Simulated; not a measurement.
# As4Ag2Nd2, PBE: a self-consistent calculation at fixed positions

Program: an electronic-structure code (development build), plane waves with its own PAW datasets. The cell is a slab in vacuum. It was generated, and needn't be a real material.

## Input

Lengths are in Å, energies in eV and positions fractional. Keys for the starting density, mixing and convergence are left out.

```yaml
crystal:
  lattice:
    - [4.156338, 0.0, 0.0]
    - [0.028391, -11.126729, 0.0]
    - [0.0, 0.0, 13.370569]
  atoms:
    - { symbol: As, position: [0.248856, 0.05366, 0.248028] }
    - { symbol: As, position: [0.760726, 0.811008, 0.03505] }
    - { symbol: Ag, position: [0.693538, 0.879148, 0.198384] }
    - { symbol: Ag, position: [0.207328, 0.98866, 0.059437] }
    - { symbol: Nd, position: [0.198623, 0.643993, 0.137498] }
    - { symbol: Nd, position: [0.774916, 0.190662, 0.149424] }
    - { symbol: As, position: [0.817681, 0.444719, 0.074467] }
    - { symbol: As, position: [0.201105, 0.373736, 0.214406] }
kpoints:
  mp_grid: { grid: [4, 2, 1], shift: [0.5, 0.5, 0.0] }
magnetization:
  spin_polarized: false
scf:
  occupations: { method: fermi_dirac }
  lower_state_search: "off"
hamiltonian:
  pseudopotentials: { kind: paw }
  xc: pbe
basis:
  ecutwfc: 420
```

## Result

- Free energy: -49264.7034 eV per cell, -6158.0879 eV per atom (its zero depends on the PAW datasets)
- Energy extrapolated to zero smearing: -49264.1078 eV per cell
- Valence electrons: 126
- k-points at the start of the run: 4
- Spin: not polarised

Electrons near each atom are the smooth valence density's integral over a sphere (radii in Å: As 1.40, Ag 1.40, Nd 1.40). The spheres may overlap, only waves up to 11 Å⁻¹ are summed, and the values aren't ionic charges.

| Atom | Electrons |
|---|---|
| As 1 | 13.98 |
| As 2 | 14.06 |
| Ag 3 | 18.13 |
| Ag 4 | 18.01 |
| Nd 5 | 11.48 |
| Nd 6 | 11.55 |
| As 7 | 13.93 |
| As 8 | 13.92 |

Long-wave Fourier components of the smooth valence density, as the integral over the cell of the density times exp(-iG·r), in electrons:

| h k l | d, Å | Re | Im |
|---|---|---|---|
| 0 0 1 | 13.371 | 70.5 | -84.0 |
| 0 1 0 | 11.127 | 23.7 | 5.41 |
| 0 1 1 | 8.553 | 5.98 | -4.62 |
| 0 1 -1 | 8.553 | 13.4 | 26.6 |
| 0 0 2 | 6.685 | -11.9 | -68.0 |
| 0 1 2 | 5.731 | -0.69 | 10.7 |
| 0 1 -2 | 5.731 | -8.71 | 19.2 |
| 0 2 0 | 5.563 | 17.8 | 24.0 |
| 0 2 1 | 5.136 | 22.3 | 4.49 |
| 0 2 -1 | 5.136 | -4.23 | 26.8 |
| 0 0 3 | 4.457 | -19.9 | -11.2 |
| 0 2 2 | 4.276 | 11.8 | -4.42 |
| 0 2 -2 | 4.276 | -9.60 | 7.62 |
| 1 0 0 | 4.156 | 12.6 | -0.53 |

This state isn't known to be the ground state. Spin polarisation was switched off, and a magnetic state may lie much lower.
